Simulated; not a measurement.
# Ni2Si2Ca, a composed functional +U: a self-consistent calculation at fixed positions

Program: an electronic-structure code (development build), plane waves with its own PAW datasets. The cell is strained, with displaced atoms. It was generated, and needn't be a real material.

## Input

Lengths are in Å, energies in eV and positions fractional. Keys for the starting density, mixing and convergence are left out.

```yaml
crystal:
  lattice:
    - [-0.06842, 3.989724, -0.000135]
    - [4.017385, -0.06842, -0.06249]
    - [2.050279, 1.960816, -4.93779]
  atoms:
    - { symbol: Ni, position: [0.263025, 0.718417, 0.493966] }
    - { symbol: Ni, position: [0.773632, 0.243601, 0.475115] }
    - { symbol: Si, position: [0.413822, 0.372736, 0.259238] }
    - { symbol: Si, position: [0.648342, 0.61723, 0.747002] }
    - { symbol: Ca, position: [0.000649, 0.987544, 0.999102] }
kpoints:
  mp_grid: { grid: [5, 5, 4], shift: [0.0, 0.5, 0.5] }
magnetization:
  spin_polarized: false
scf:
  occupations: { method: methfessel_paxton, width: 0.0638 }
  lower_state_search: "off"
hamiltonian:
  pseudopotentials: { kind: paw }
  xc:
    exchange: { pbe: { weight: 1.0, kappa: 0.818, mu: 0.2421 } }
    correlation: { pbe: { weight: 1.0, beta: 0.064 } }
  hubbard:
    projectors: all-electron-ortho-atomic
    sites: [{ species: Ni, l: d, u_eff: 4.08 }]
basis:
  ecutwfc: 420
```

## Result

- Free energy: -14800.7567 eV per cell, -2960.1513 eV per atom (its zero depends on the PAW datasets)
- Energy extrapolated to zero smearing: -14800.7567 eV per cell
- Valence electrons: 54
- k-points at the start of the run: 50
- Spin: not polarised

Electrons near each atom are the smooth valence density's integral over a sphere (radii in Å: Ni 1.38, Si 1.40, Ca 1.40). The spheres may overlap, only waves up to 11 Å⁻¹ are summed, and the values aren't ionic charges.

| Atom | Electrons |
|---|---|
| Ni 1 | 17.93 |
| Ni 2 | 17.95 |
| Si 3 | 3.73 |
| Si 4 | 3.47 |
| Ca 5 | 8.54 |

Eigenvalues of the Hubbard occupation matrices (for one spin):

- Ni 1 3d: 0.89 0.91 0.91 0.91 0.93
- Ni 2 3d: 0.89 0.90 0.90 0.91 0.93

Long-wave Fourier components of the smooth valence density, as its integral over the cell times exp(-iG·r), in electrons:

| h k l | d, Å | Re | Im |
|---|---|---|---|
| 0 0 1 | 4.905 | -24.5 | -3.09 |
| 0 1 1 | 3.756 | 4.85 | 0.67 |
| 1 0 1 | 3.696 | 5.22 | 0.49 |
| 1 0 0 | 3.693 | 5.06 | 0.37 |
| 0 1 0 | 3.675 | 1.73 | 0.15 |
| 1 -1 0 | 2.879 | -18.9 | 5.36 |
| 1 1 1 | 2.782 | -19.3 | -2.61 |
| 0 1 2 | 2.575 | 6.74 | 0.72 |
| 1 0 2 | 2.530 | 3.50 | -0.36 |
| 1 0 -1 | 2.527 | 3.28 | 0.28 |
| 1 -1 -1 | 2.506 | 28.1 | -8.48 |
| 0 1 -1 | 2.498 | 8.86 | 0.44 |
| 1 -1 1 | 2.460 | 28.7 | -3.68 |
| 0 0 2 | 2.452 | 27.4 | 4.79 |

This state isn't known to be the ground state.
